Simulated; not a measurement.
# EuF2, PBE +U with spin-orbit coupling: a self-consistent calculation at fixed positions

Program: an electronic-structure code (development build), plane waves with its own PAW datasets. The cell is a known structure type with other elements put in, at an estimated volume. It was generated, and needn't be a real material.

## Input

Lengths are in Å, energies in eV and positions fractional. Keys for the starting density, mixing and convergence are left out.

```yaml
crystal:
  lattice:
    - [0.0, 2.95544726, 2.95544726]
    - [2.95544726, 0.0, 2.95544726]
    - [2.95544726, 2.95544726, 0.0]
  atoms:
    - { symbol: Eu, position: [0.0, 0.0, 0.0] }
    - { symbol: F, position: [0.25, 0.25, 0.25] }
    - { symbol: F, position: [0.75, 0.75, 0.75] }
kpoints:
  mp_grid: { grid: [5, 5, 5], shift: [0.0, 0.0, 0.0] }
magnetization:
  noncollinear: true
  spin_orbit: true
scf:
  occupations: { method: fermi_dirac, width: 0.0659 }
hamiltonian:
  pseudopotentials: { kind: paw_fr }
  xc: pbe
  hubbard:
    projectors: all-electron-ortho-atomic
    sites: [{ species: Eu, l: f, u_eff: 7.47 }]
    double_counting: amf
basis:
  ecutwfc: 420
```

## Result

- Free energy: -10403.1171 eV per cell, -3467.7057 eV per atom (its zero depends on the PAW datasets)
- Energy extrapolated to zero smearing: -10403.0736 eV per cell
- Valence electrons: 31
- k-points at the start of the run: 10
- Spin: spinor wavefunctions, with every site's spin moment under 0.01 μB

Electrons near each atom are the smooth valence density's integral over a sphere (radii in Å: Eu 1.40, F 0.96). The spheres may overlap, only waves up to 11 Å⁻¹ are summed, and the values aren't ionic charges.

| Atom | Electrons |
|---|---|
| Eu 1 | 14.62 |
| F 2 | 6.70 |
| F 3 | 6.70 |

Eigenvalues of the Hubbard occupation matrices (spin and orbital together):

- Eu 1 4f: 0.00 0.00 0.00 0.00 0.00 0.00 0.29 0.29 1.00 1.00 1.00 1.00 1.00 1.00

Long-wave Fourier components of the smooth valence density, as its integral over the cell times exp(-iG·r), in electrons:

| h k l | d, Å | Re | Im |
|---|---|---|---|
| 0 0 1 | 3.413 | 10.7 | 0.00 |
| 0 1 0 | 3.413 | 10.7 | 0.00 |
| 1 0 0 | 3.413 | 10.7 | 0.00 |
| 1 1 1 | 3.413 | 10.7 | 0.00 |
| 0 1 1 | 2.955 | -1.36 | 0.00 |
| 1 0 1 | 2.955 | -1.36 | 0.00 |
| 1 1 0 | 2.955 | -1.36 | 0.00 |
| 0 1 -1 | 2.090 | 14.8 | 0.00 |
| 1 0 -1 | 2.090 | 14.8 | 0.00 |
| 1 1 2 | 2.090 | 14.8 | 0.00 |
| 1 2 1 | 2.090 | 14.8 | 0.00 |
| 1 -1 0 | 2.090 | 14.8 | 0.00 |
| 2 1 1 | 2.090 | 14.8 | 0.00 |
| 1 1 -1 | 1.782 | 4.88 | 0.00 |

A later search on this cell and these settings reached a lower state, so the state above isn't the ground state.
